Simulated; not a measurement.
# YF2, r2SCAN: a self-consistent calculation at fixed positions

Program: an electronic-structure code (development build), plane waves with its own PAW datasets. The system is an isolated atom, molecule or cluster in a periodic box.

## Input

Lengths are in Å, energies in eV and positions fractional. Keys for the starting density, mixing and convergence are left out.

```yaml
crystal:
  lattice:
    - [13.694413, 0.0, 0.0]
    - [0.0, 13.694413, 0.0]
    - [0.0, 0.0, 13.694413]
  atoms:
    - { symbol: "Y", position: [0.5, 0.5, 0.5] }
    - { symbol: F, position: [0.647135052, 0.5, 0.602072076] }
    - { symbol: F, position: [0.352864948, 0.5, 0.602072076] }
kpoints:
  mp_grid: { grid: [1, 1, 1], shift: [0.0, 0.0, 0.0] }
magnetization:
  spin_polarized: false
scf:
  occupations: { method: fermi_dirac, width: 0.0183 }
  lower_state_search: "off"
hamiltonian:
  pseudopotentials: { kind: paw }
  xc: r2scan
basis:
  ecutwfc: 500
```

## Result

- Free energy: -5477.9609 eV per cell, -1825.9870 eV per atom (its zero depends on the PAW datasets)
- Energy extrapolated to zero smearing: -5477.9482 eV per cell
- Valence electrons: 25
- k-points at the start of the run: 1
- Spin: not polarised

Electrons near each atom are the smooth valence density's integral over a sphere (radii in Å: Y 1.40, F 0.96). The spheres may overlap, only waves up to 11 Å⁻¹ are summed, and the values aren't ionic charges.

| Atom | Electrons |
|---|---|
| Y 1 | 8.48 |
| F 2 | 6.62 |
| F 3 | 6.62 |

Long-wave Fourier components of the smooth valence density, as its integral over the cell times exp(-iG·r), in electrons:

| h k l | d, Å | Re | Im |
|---|---|---|---|
| 0 0 1 | 13.694 | -21.4 | 8.81 |
| 0 1 0 | 13.694 | -24.3 | 0.00 |
| 1 0 0 | 13.694 | -18.5 | 0.00 |
| 0 1 1 | 9.683 | 20.8 | -8.69 |
| 0 1 -1 | 9.683 | 20.8 | 8.69 |
| 1 0 1 | 9.683 | 16.2 | -5.21 |
| 1 0 -1 | 9.683 | 16.2 | 5.21 |
| 1 1 0 | 9.683 | 18.0 | 0.00 |
| 1 -1 0 | 9.683 | 18.0 | 0.00 |
| 1 1 1 | 7.907 | -15.8 | 5.14 |
| 1 1 -1 | 7.907 | -15.8 | -5.14 |
| 1 -1 1 | 7.907 | -15.8 | 5.14 |
| 1 -1 -1 | 7.907 | -15.8 | -5.14 |
| 0 0 2 | 6.847 | 12.6 | -13.5 |

This state isn't known to be the ground state.
